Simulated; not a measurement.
# Pd4S8, a composed functional: a self-consistent calculation at fixed positions

Program: an electronic-structure code (development build), plane waves with its own PAW datasets. The cell is a known structure type with other elements put in, at an estimated volume. It was generated, and needn't be a real material.

## Input

Lengths are in Å, energies in eV and positions fractional. Keys for the starting density, mixing and convergence are left out.

```yaml
crystal:
  lattice:
    - [5.37435173, 0.0, 0.0]
    - [0.0, 5.48865374, 0.0]
    - [0.0, 0.0, 7.19729209]
  atoms:
    - { symbol: Pd, position: [0.0, 0.0, 0.0] }
    - { symbol: Pd, position: [0.5, 0.0, 0.5] }
    - { symbol: Pd, position: [0.5, 0.5, 0.0] }
    - { symbol: Pd, position: [0.0, 0.5, 0.5] }
    - { symbol: S, position: [0.11125, 0.11799, 0.40573] }
    - { symbol: S, position: [0.38875, 0.88201, 0.90573] }
    - { symbol: S, position: [0.61125, 0.38201, 0.59427] }
    - { symbol: S, position: [0.88875, 0.61799, 0.09427] }
    - { symbol: S, position: [0.88875, 0.88201, 0.59427] }
    - { symbol: S, position: [0.61125, 0.11799, 0.09427] }
    - { symbol: S, position: [0.38875, 0.61799, 0.40573] }
    - { symbol: S, position: [0.11125, 0.38201, 0.90573] }
kpoints:
  mp_grid: { grid: [4, 4, 3], shift: [0.0, 0.0, 0.5] }
magnetization:
  spin_polarized: false
scf:
  occupations: { method: fermi_dirac }
  lower_state_search: "off"
hamiltonian:
  pseudopotentials: { kind: paw }
  xc:
    exchange: { pbe: { weight: 1.0, kappa: 1.22, mu: 0.1685 } }
    correlation: pbesol
basis:
  ecutwfc: 420
```

## Result

- Free energy: -34953.3154 eV per cell, -2912.7763 eV per atom (its zero depends on the PAW datasets)
- Energy extrapolated to zero smearing: -34953.2978 eV per cell
- Valence electrons: 120
- k-points at the start of the run: 18
- Spin: not polarised

Electrons near each atom are the smooth valence density's integral over a sphere (radii in Å: Pd 1.40, S 1.32). The spheres may overlap, only waves up to 11 Å⁻¹ are summed, and the values aren't ionic charges.

| Atom | Electrons |
|---|---|
| Pd 1 | 17.67 |
| Pd 2 | 17.67 |
| Pd 3 | 17.67 |
| Pd 4 | 17.67 |
| S 5 | 5.46 |
| S 6 | 5.46 |
| S 7 | 5.46 |
| S 8 | 5.46 |
| S 9 | 5.46 |
| S 10 | 5.46 |
| S 11 | 5.46 |
| S 12 | 5.46 |

Long-wave Fourier components of the smooth valence density, as its integral over the cell times exp(-iG·r), in electrons:

| h k l | d, Å | Re | Im |
|---|---|---|---|
| 0 0 2 | 3.599 | 62.2 | 0.00 |
| 1 1 1 | 3.388 | 39.3 | 0.00 |
| 1 1 -1 | 3.388 | 39.3 | 0.00 |
| 1 -1 1 | 3.388 | 39.3 | 0.00 |
| 1 -1 -1 | 3.388 | 39.3 | 0.00 |
| 1 0 2 | 2.990 | 11.8 | 0.00 |
| 1 0 -2 | 2.990 | -11.8 | 0.00 |
| 0 2 0 | 2.744 | 44.9 | 0.00 |
| 2 0 0 | 2.687 | 45.4 | 0.00 |
| 1 1 2 | 2.626 | 7.48 | 0.00 |
| 1 1 -2 | 2.626 | -7.48 | 0.00 |
| 1 -1 2 | 2.626 | -7.48 | 0.00 |
| 1 -1 -2 | 2.626 | 7.48 | 0.00 |
| 0 2 1 | 2.564 | -8.37 | 0.00 |

This state isn't known to be the ground state.
